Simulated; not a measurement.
# PbF6, PBE: a self-consistent calculation at fixed positions

Program: an electronic-structure code (development build), plane waves with its own PAW datasets. The system is an isolated atom, molecule or cluster in a periodic box.

## Input

Lengths are in Å, energies in eV and positions fractional. Keys for the starting density, mixing and convergence are left out.

```yaml
crystal:
  lattice:
    - [11.033114, 0.0, 0.0]
    - [0.0, 10.566753, 0.0]
    - [0.0, 0.0, 10.265741]
  atoms:
    - { symbol: Pb, position: [0.497383345, 0.493833084, 0.501990926] }
    - { symbol: F, position: [0.342425051, 0.512286361, 0.436227081] }
    - { symbol: F, position: [0.557063682, 0.599008871, 0.368021617] }
    - { symbol: F, position: [0.657574949, 0.476830038, 0.567174992] }
    - { symbol: F, position: [0.440382339, 0.395611778, 0.631978383] }
    - { symbol: F, position: [0.519846332, 0.357537881, 0.399456796] }
    - { symbol: F, position: [0.479253537, 0.642462119, 0.606095111] }
kpoints:
  mp_grid: { grid: [1, 1, 1], shift: [0.0, 0.0, 0.0] }
magnetization:
  spin_polarized: false
scf:
  occupations: { method: fermi_dirac }
  lower_state_search: "off"
hamiltonian:
  pseudopotentials: { kind: paw }
  xc: pbe
basis:
  ecutwfc: 420
```

## Result

- Free energy: -16743.7614 eV per cell, -2391.9659 eV per atom (its zero depends on the PAW datasets)
- Energy extrapolated to zero smearing: -16743.6015 eV per cell
- Valence electrons: 56
- k-points at the start of the run: 1
- Spin: not polarised

Electrons near each atom are the smooth valence density's integral over a sphere (radii in Å: Pb 1.40, F 0.96). The spheres may overlap, only waves up to 11 Å⁻¹ are summed, and the values aren't ionic charges.

| Atom | Electrons |
|---|---|
| Pb 1 | 13.86 |
| F 2 | 6.69 |
| F 3 | 6.65 |
| F 4 | 6.65 |
| F 5 | 6.73 |
| F 6 | 6.73 |
| F 7 | 6.64 |

Long-wave Fourier components of the smooth valence density, as its integral over the cell times exp(-iG·r), in electrons:

| h k l | d, Å | Re | Im |
|---|---|---|---|
| 1 0 0 | 11.033 | -47.0 | -0.34 |
| 0 1 0 | 10.567 | -46.2 | -1.13 |
| 0 0 1 | 10.266 | -45.6 | 0.48 |
| 1 1 0 | 7.631 | 37.6 | 1.14 |
| 1 -1 0 | 7.631 | 38.2 | -0.56 |
| 1 0 1 | 7.516 | 38.1 | -0.06 |
| 1 0 -1 | 7.516 | 37.9 | 0.69 |
| 0 1 1 | 7.363 | 38.4 | 0.82 |
| 0 1 -1 | 7.363 | 38.1 | 1.37 |
| 1 1 1 | 6.125 | -30.0 | -0.85 |
| 1 1 -1 | 6.125 | -32.7 | -1.46 |
| 1 -1 1 | 6.125 | -30.3 | 0.65 |
| 1 -1 -1 | 6.125 | -31.4 | 0.47 |
| 2 0 0 | 5.517 | 27.9 | 0.58 |

This state isn't known to be the ground state.
